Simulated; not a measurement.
# Ta2Te6Fe2, PBEsol: a self-consistent calculation at fixed positions

Program: an electronic-structure code (development build), plane waves with its own PAW datasets. The cell is a crystal's, with a point defect. It was generated, and needn't be a real material.

## Input

Lengths are in Å, energies in eV and positions fractional. Keys for the starting density, mixing and convergence are left out.

```yaml
crystal:
  lattice:
    - [7.74755, 0.005576, 0.11312]
    - [0.002729, 3.660902, 0.018404]
    - [-3.277526, 0.045331, 9.599612]
  atoms:
    - { symbol: Ta, position: [0.32941, 0.372919, 0.306524] }
    - { symbol: Te, position: [0.665453, 0.84261, 0.694108] }
    - { symbol: Te, position: [0.940401, 0.353155, 0.195786] }
    - { symbol: Te, position: [0.048652, 0.852008, 0.819412] }
    - { symbol: Te, position: [0.487161, 0.842191, 0.157286] }
    - { symbol: Ta, position: [0.516401, 0.365143, 0.837829] }
    - { symbol: Te, position: [0.710167, 0.380858, 0.492648] }
    - { symbol: Te, position: [0.277053, 0.883783, 0.49158] }
    - { symbol: Fe, position: [0.120132, 0.875575, 0.08268] }
    - { symbol: Fe, position: [0.886099, 0.393503, 0.918275] }
kpoints:
  mp_grid: { grid: [3, 5, 2], shift: [0.0, 0.5, 0.0] }
magnetization:
  spin_polarized: false
scf:
  occupations: { method: fermi_dirac }
  lower_state_search: "off"
hamiltonian:
  pseudopotentials: { kind: paw }
  xc: pbesol
basis:
  ecutwfc: 420
```

## Result

- Free energy: -69914.5794 eV per cell, -6991.4579 eV per atom (its zero depends on the PAW datasets)
- Energy extrapolated to zero smearing: -69914.3626 eV per cell
- Valence electrons: 154
- k-points at the start of the run: 16
- Spin: not polarised

Electrons near each atom are the smooth valence density's integral over a sphere (radii in Å: Ta 1.40, Te 1.40, Fe 1.40). The spheres may overlap, only waves up to 11 Å⁻¹ are summed, and the values aren't ionic charges.

| Atom | Electrons |
|---|---|
| Ta 1 | 11.08 |
| Te 2 | 14.23 |
| Te 3 | 14.04 |
| Te 4 | 14.17 |
| Te 5 | 14.08 |
| Ta 6 | 10.86 |
| Te 7 | 14.11 |
| Te 8 | 14.18 |
| Fe 9 | 15.55 |
| Fe 10 | 15.63 |

Long-wave Fourier components of the smooth valence density, as the integral over the cell of the density times exp(-iG·r), in electrons:

| h k l | d, Å | Re | Im |
|---|---|---|---|
| 0 0 1 | 9.646 | 13.3 | -1.68 |
| 1 0 0 | 7.369 | 5.03 | 2.68 |
| 1 0 -1 | 6.991 | 49.9 | -1.85 |
| 1 0 1 | 5.139 | 2.50 | 0.00 |
| 0 0 2 | 4.823 | -4.69 | -0.73 |
| 1 0 -2 | 4.767 | 5.53 | -9.09 |
| 2 0 -1 | 3.863 | 23.9 | 3.58 |
| 2 0 0 | 3.684 | 8.47 | -3.42 |
| 0 1 0 | 3.661 | 0.29 | 7.60 |
| 1 0 2 | 3.562 | 4.94 | 2.16 |
| 2 0 -2 | 3.495 | -11.0 | 0.93 |
| 0 1 1 | 3.434 | -8.50 | 6.39 |
| 0 1 -1 | 3.411 | 8.48 | -1.17 |
| 1 0 -3 | 3.351 | 8.77 | -3.48 |

This state isn't known to be the ground state. Spin polarisation was switched off, and a magnetic state may lie much lower.
